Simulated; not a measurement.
# OF5IrK2, a composed functional: a self-consistent calculation at fixed positions

Program: an electronic-structure code (development build), plane waves with its own PAW datasets. The cell is a crystal's, with a point defect. It was generated, and needn't be a real material.

## Input

Lengths are in Å, energies in eV and positions fractional. Keys for the starting density, mixing and convergence are left out.

```yaml
crystal:
  lattice:
    - [5.776565, 0.001982, 0.002794]
    - [-2.886566, 4.967299, 0.000325]
    - [0.002251, 0.001602, 4.549268]
  atoms:
    - { symbol: O, position: [0.124925, 0.811728, 0.24408] }
    - { symbol: F, position: [0.152643, 0.323117, 0.244165] }
    - { symbol: F, position: [0.699761, 0.849218, 0.214913] }
    - { symbol: F, position: [0.834543, 0.116614, 0.797631] }
    - { symbol: F, position: [0.304072, 0.161404, 0.713132] }
    - { symbol: F, position: [0.843961, 0.71144, 0.771858] }
    - { symbol: Ir, position: [0.012807, 0.003028, 0.043788] }
    - { symbol: K, position: [0.305608, 0.674488, 0.730959] }
    - { symbol: K, position: [0.668682, 0.315779, 0.22303] }
kpoints:
  mp_grid: { grid: [4, 4, 4], shift: [0.0, 0.5, 0.5] }
magnetization:
  spin_polarized: false
scf:
  occupations: { method: fermi_dirac }
  lower_state_search: "off"
hamiltonian:
  pseudopotentials: { kind: paw }
  xc: { exchange: rpw86, correlation: lyp }
basis:
  ecutwfc: 420
```

## Result

- Free energy: -19767.3775 eV per cell, -2196.3753 eV per atom (its zero depends on the PAW datasets)
- Energy extrapolated to zero smearing: -19767.2492 eV per cell
- Valence electrons: 76
- k-points at the start of the run: 32
- Spin: not polarised

Electrons near each atom are the smooth valence density's integral over a sphere (radii in Å: O 0.95, F 0.96, Ir 1.40, K 1.40). The spheres may overlap, only waves up to 11 Å⁻¹ are summed, and the values aren't ionic charges.

| Atom | Electrons |
|---|---|
| O 1 | 5.68 |
| F 2 | 6.78 |
| F 3 | 6.87 |
| F 4 | 6.80 |
| F 5 | 6.67 |
| F 6 | 6.75 |
| Ir 7 | 17.49 |
| K 8 | 7.83 |
| K 9 | 7.84 |

Long-wave Fourier components of the smooth valence density, as its integral over the cell times exp(-iG·r), in electrons:

| h k l | d, Å | Re | Im |
|---|---|---|---|
| 1 0 0 | 4.995 | 17.8 | 0.22 |
| 1 -1 0 | 4.992 | 16.3 | 0.97 |
| 0 1 0 | 4.968 | 17.0 | 0.56 |
| 0 0 1 | 4.549 | 15.7 | -2.68 |
| 1 0 1 | 3.365 | 14.2 | 1.91 |
| 1 -1 1 | 3.363 | 10.1 | -0.01 |
| 1 -1 -1 | 3.362 | 10.3 | 2.54 |
| 1 0 -1 | 3.361 | 8.73 | 7.83 |
| 0 1 1 | 3.356 | 7.96 | 0.07 |
| 0 1 -1 | 3.354 | 14.3 | 0.16 |
| 2 -1 0 | 2.888 | 9.84 | 1.24 |
| 1 1 0 | 2.874 | 7.30 | 4.93 |
| 1 -2 0 | 2.873 | 10.6 | 1.24 |
| 2 0 0 | 2.498 | -11.1 | -1.67 |

This state isn't known to be the ground state.
